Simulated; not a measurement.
# K2Al2Si2O8, LDA: a self-consistent calculation at fixed positions

Program: an electronic-structure code (development build), plane waves with its own PAW datasets. The cell is disordered. It was generated, and needn't be a real material.

## Input

Lengths are in Å, energies in eV and positions fractional. Keys for the starting density, mixing and convergence are left out.

```yaml
crystal:
  lattice:
    - [6.29827, -0.255433, 0.446696]
    - [-0.078652, 5.84184, -0.778504]
    - [-0.358479, 0.894124, 5.541906]
  atoms:
    - { symbol: K, position: [0.137769, 0.371112, 0.920835] }
    - { symbol: K, position: [0.320209, 0.023103, 0.434702] }
    - { symbol: Al, position: [0.633927, 0.78674, 0.091091] }
    - { symbol: Al, position: [0.781711, 0.139696, 0.612174] }
    - { symbol: Si, position: [0.234807, 0.521877, 0.416493] }
    - { symbol: Si, position: [0.611806, 0.455608, 0.384473] }
    - { symbol: O, position: [0.710398, 0.50546, 0.748238] }
    - { symbol: O, position: [0.99489, 0.797386, 0.04792] }
    - { symbol: O, position: [0.323512, 0.816673, 0.899651] }
    - { symbol: O, position: [0.472792, 0.093607, 0.972296] }
    - { symbol: O, position: [0.90556, 0.834764, 0.448699] }
    - { symbol: O, position: [0.918886, 0.093892, 0.253555] }
    - { symbol: O, position: [0.924377, 0.573596, 0.278465] }
    - { symbol: O, position: [0.83804, 0.79746, 0.768382] }
kpoints:
  mp_grid: { grid: [3, 3, 3], shift: [0.5, 0.0, 0.5] }
magnetization:
  spin_polarized: false
scf:
  occupations: { method: fermi_dirac, width: 0.1038 }
  lower_state_search: "off"
hamiltonian:
  pseudopotentials: { kind: paw }
  xc: lda
basis:
  ecutwfc: 420
```

## Result

- Free energy: -9654.3899 eV per cell, -689.5993 eV per atom (its zero depends on the PAW datasets)
- Energy extrapolated to zero smearing: -9654.2562 eV per cell
- Valence electrons: 80
- k-points at the start of the run: 14
- Spin: not polarised

Electrons near each atom are the smooth valence density's integral over a sphere (radii in Å: K 1.40, Al 1.40, Si 1.40, O 0.95). The spheres may overlap, only waves up to 11 Å⁻¹ are summed, and the values aren't ionic charges.

| Atom | Electrons |
|---|---|
| K 1 | 7.90 |
| K 2 | 7.94 |
| Al 3 | 1.86 |
| Al 4 | 1.86 |
| Si 5 | 2.94 |
| Si 6 | 3.23 |
| O 7 | 5.39 |
| O 8 | 5.30 |
| O 9 | 5.31 |
| O 10 | 5.34 |
| O 11 | 5.35 |
| O 12 | 5.36 |
| O 13 | 5.44 |
| O 14 | 5.37 |

Long-wave Fourier components of the smooth valence density, as the integral over the cell of the density times exp(-iG·r), in electrons:

| h k l | d, Å | Re | Im |
|---|---|---|---|
| 1 0 0 | 6.307 | 12.3 | 2.43 |
| 0 1 0 | 5.880 | 5.43 | 10.3 |
| 0 0 1 | 5.623 | 5.06 | -1.48 |
| 1 -1 0 | 4.442 | 2.42 | -13.9 |
| 1 0 1 | 4.200 | -1.21 | -13.6 |
| 1 0 -1 | 4.194 | 0.82 | 2.58 |
| 1 1 0 | 4.172 | -10.4 | 2.52 |
| 0 1 1 | 4.122 | -3.54 | -4.67 |
| 0 1 -1 | 4.008 | 1.45 | 5.05 |
| 1 -1 -1 | 3.521 | -6.35 | 3.67 |
| 1 -1 1 | 3.452 | -6.56 | 5.90 |
| 1 1 1 | 3.385 | -0.95 | -0.38 |
| 1 1 -1 | 3.317 | -6.98 | 5.52 |
| 2 0 0 | 3.153 | 1.15 | 16.0 |

This state isn't known to be the ground state.
